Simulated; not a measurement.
# Cd2Tl2S4Be2F, r2SCAN: a self-consistent calculation at fixed positions

Program: an electronic-structure code (development build), plane waves with its own PAW datasets. The cell is a stack of two films. It was generated, and needn't be a real material.

## Input

Lengths are in Å, energies in eV and positions fractional. Keys for the starting density, mixing and convergence are left out.

```yaml
crystal:
  lattice:
    - [3.250974, 0.017783, -0.011415]
    - [1.640886, 2.939172, -0.012905]
    - [-0.061154, -0.044524, 18.070456]
  atoms:
    - { symbol: Cd, position: [0.65223, 0.130163, 0.374181] }
    - { symbol: Cd, position: [0.64439, 0.125003, 0.783638] }
    - { symbol: Tl, position: [0.635178, 0.118128, 0.155688] }
    - { symbol: Tl, position: [0.594133, 0.186419, 0.567037] }
    - { symbol: S, position: [0.966424, 0.446745, 0.050651] }
    - { symbol: S, position: [0.985187, 0.467452, 0.474056] }
    - { symbol: S, position: [0.312555, 0.833073, 0.270038] }
    - { symbol: S, position: [0.308533, 0.847144, 0.68342] }
    - { symbol: Be, position: [0.735619, 0.485481, 0.884724] }
    - { symbol: Be, position: [0.422616, 0.173963, 0.94064] }
    - { symbol: F, position: [0.799204, 0.446444, 0.968388] }
kpoints:
  mp_grid: { grid: [6, 6, 1], shift: [0.0, 0.5, 0.5] }
magnetization:
  spin_polarized: false
scf:
  occupations: { method: gaussian, width: 0.0761 }
  lower_state_search: "off"
hamiltonian:
  pseudopotentials: { kind: paw }
  xc: r2scan
total_charge: 1
basis:
  ecutwfc: 500
```

## Result

- Free energy: -44076.1256 eV per cell, -4006.9205 eV per atom (its zero depends on the PAW datasets)
- Energy extrapolated to zero smearing: -44076.1182 eV per cell
- Valence electrons: 100
- k-points at the start of the run: 18
- Spin: not polarised

Electrons near each atom are the smooth valence density's integral over a sphere (radii in Å: Cd 1.40, Tl 1.40, S 1.32, Be 1.31, F 0.96). The spheres may overlap, only waves up to 11 Å⁻¹ are summed, and the values aren't ionic charges.

| Atom | Electrons |
|---|---|
| Cd 1 | 18.73 |
| Cd 2 | 18.79 |
| Tl 3 | 11.32 |
| Tl 4 | 11.42 |
| S 5 | 6.21 |
| S 6 | 5.55 |
| S 7 | 5.26 |
| S 8 | 5.28 |
| Be 9 | 3.05 |
| Be 10 | 2.03 |
| F 11 | 7.02 |

Long-wave Fourier components of the smooth valence density, as its integral over the cell times exp(-iG·r), in electrons:

| h k l | d, Å | Re | Im |
|---|---|---|---|
| 0 0 1 | 18.070 | -7.56 | 0.01 |
| 0 0 2 | 9.035 | -5.83 | 8.00 |
| 0 0 3 | 6.023 | -1.59 | -15.9 |
| 0 0 4 | 4.518 | -2.47 | -9.18 |
| 0 0 5 | 3.614 | 23.3 | 27.5 |
| 0 0 6 | 3.012 | -0.71 | 2.68 |
| 0 1 0 | 2.930 | 18.8 | -29.1 |
| 0 1 -1 | 2.895 | -10.9 | 4.86 |
| 0 1 1 | 2.890 | -7.87 | 4.16 |
| 1 1 0 | 2.856 | 4.02 | 27.6 |
| 1 0 0 | 2.830 | -21.1 | 30.6 |
| 1 1 -1 | 2.824 | -2.83 | -13.7 |
| 1 1 1 | 2.817 | -3.07 | -12.0 |
| 1 0 -1 | 2.797 | 8.45 | 2.28 |

This state isn't known to be the ground state.
